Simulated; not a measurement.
# Au3K2, HSE06: a self-consistent calculation at fixed positions

Program: an electronic-structure code (development build), plane waves with its own PAW datasets. The cell is strained, with displaced atoms. It was generated, and needn't be a real material.

## Input

Lengths are in Å, energies in eV and positions fractional. Keys for the starting density, mixing and convergence are left out.

```yaml
crystal:
  lattice:
    - [0.041493, 5.699729, -0.059075]
    - [5.022205, 0.036476, 0.039918]
    - [2.490891, 2.921389, -5.200269]
  atoms:
    - { symbol: Au, position: [0.99969, 0.984866, 0.996891] }
    - { symbol: Au, position: [0.245016, 0.488216, 0.007109] }
    - { symbol: Au, position: [0.738468, 0.518388, 0.996408] }
    - { symbol: K, position: [0.7085, 0.21311, 0.576684] }
    - { symbol: K, position: [0.315153, 0.845895, 0.380287] }
kpoints:
  mp_grid: { grid: [2, 2, 2], shift: [0, 0, 0] }
magnetization:
  spin_polarized: false
scf:
  occupations: { method: fermi_dirac }
hamiltonian:
  pseudopotentials: { kind: paw }
  xc: hse06
basis:
  ecutwfc: 420
```

## Result

The hybrid ran on the mesh above. Its free energy and density were then corrected to a 4×4×4 mesh, by adding the change that a PBE run showed between the two meshes.

- Free energy: -42535.4414 eV per cell, -8507.0883 eV per atom (its zero depends on the PAW datasets)
- Valence electrons: 75
- k-points at the start of the run: 8
- Spin: not polarised

Electrons near each atom are the smooth valence density's integral over a sphere (radii in Å: Au 1.40, K 1.40). The spheres may overlap, only waves up to 11 Å⁻¹ are summed, and the values aren't ionic charges.

| Atom | Electrons |
|---|---|
| Au 1 | 17.78 |
| Au 2 | 17.79 |
| Au 3 | 17.79 |
| K 4 | 7.83 |
| K 5 | 7.84 |

Long-wave Fourier components of the smooth valence density, as its integral over the cell times exp(-iG·r), in electrons:

| h k l | d, Å | Re | Im |
|---|---|---|---|
| 0 0 1 | 5.189 | 37.0 | -1.61 |
| 1 0 1 | 5.039 | 10.2 | 0.04 |
| 1 0 0 | 4.952 | 10.6 | 0.33 |
| 0 1 0 | 4.549 | -9.92 | 1.07 |
| 0 1 1 | 4.492 | -12.6 | 2.57 |
| 1 1 1 | 3.795 | 0.93 | 3.08 |
| 1 -1 0 | 3.740 | 5.18 | -2.37 |
| 1 -1 1 | 3.072 | 23.2 | 1.25 |
| 1 1 2 | 3.066 | 20.9 | 1.72 |
| 1 1 0 | 3.061 | 17.4 | -0.81 |
| 1 -1 -1 | 2.998 | 22.3 | -1.36 |
| 1 0 2 | 2.985 | 17.3 | 1.94 |
| 1 0 -1 | 2.930 | 19.6 | -1.84 |
| 0 1 -1 | 2.870 | -19.0 | 3.67 |

This state isn't known to be the ground state.
